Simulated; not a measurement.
# Sc3SnB, PBE: a self-consistent calculation at fixed positions

Program: an electronic-structure code (development build), plane waves with its own PAW datasets. The cell matches entry 1511324 of the Crystallography Open Database, at 1.031 times its volume per atom.

## Input

Lengths are in Å, energies in eV and positions fractional. Keys for the starting density, mixing and convergence are left out.

```yaml
crystal:
  lattice:
    - [4.617588, 0.0, 0.0]
    - [0.0, 4.617588, 0.0]
    - [0.0, 0.0, 4.617588]
  atoms:
    - { symbol: Sc, position: [0.0, 0.5, 0.5] }
    - { symbol: Sc, position: [0.5, 0.0, 0.5] }
    - { symbol: Sc, position: [0.5, 0.5, 0.0] }
    - { symbol: Sn, position: [0.0, 0.0, 0.0] }
    - { symbol: B, position: [0.5, 0.5, 0.5] }
kpoints:
  mp_grid: { grid: [4, 4, 4], shift: [0.0, 0.0, 0.0] }
magnetization:
  spin_polarized: false
scf:
  occupations: { method: cold, width: 0.0241 }
  lower_state_search: "off"
hamiltonian:
  pseudopotentials: { kind: paw }
  xc: pbe
basis:
  ecutwfc: 420
```

## Result

- Free energy: -12590.5682 eV per cell, -2518.1136 eV per atom (its zero depends on the PAW datasets)
- Energy extrapolated to zero smearing: -12590.5678 eV per cell
- Valence electrons: 50
- k-points at the start of the run: 10
- Spin: not polarised

Electrons near each atom are the smooth valence density's integral over a sphere (radii in Å: Sc 1.40, Sn 1.40, B 1.15). The spheres may overlap, only waves up to 11 Å⁻¹ are summed, and the values aren't ionic charges.

| Atom | Electrons |
|---|---|
| Sc 1 | 9.63 |
| Sc 2 | 9.63 |
| Sc 3 | 9.63 |
| Sn 4 | 12.32 |
| B 5 | 2.99 |

Long-wave Fourier components of the smooth valence density, as its integral over the cell times exp(-iG·r), in electrons:

| h k l | d, Å | Re | Im |
|---|---|---|---|
| 0 0 1 | 4.618 | 0.09 | 0.00 |
| 0 1 0 | 4.618 | 0.09 | 0.00 |
| 1 0 0 | 4.618 | 0.09 | 0.00 |
| 0 1 1 | 3.265 | 3.83 | 0.00 |
| 0 1 -1 | 3.265 | 3.83 | 0.00 |
| 1 0 1 | 3.265 | 3.83 | 0.00 |
| 1 0 -1 | 3.265 | 3.83 | 0.00 |
| 1 1 0 | 3.265 | 3.83 | 0.00 |
| 1 -1 0 | 3.265 | 3.83 | 0.00 |
| 1 1 1 | 2.666 | 23.1 | 0.00 |
| 1 1 -1 | 2.666 | 23.1 | 0.00 |
| 1 -1 1 | 2.666 | 23.1 | 0.00 |
| 1 -1 -1 | 2.666 | 23.1 | 0.00 |
| 0 0 2 | 2.309 | 21.6 | 0.00 |

This state isn't known to be the ground state.
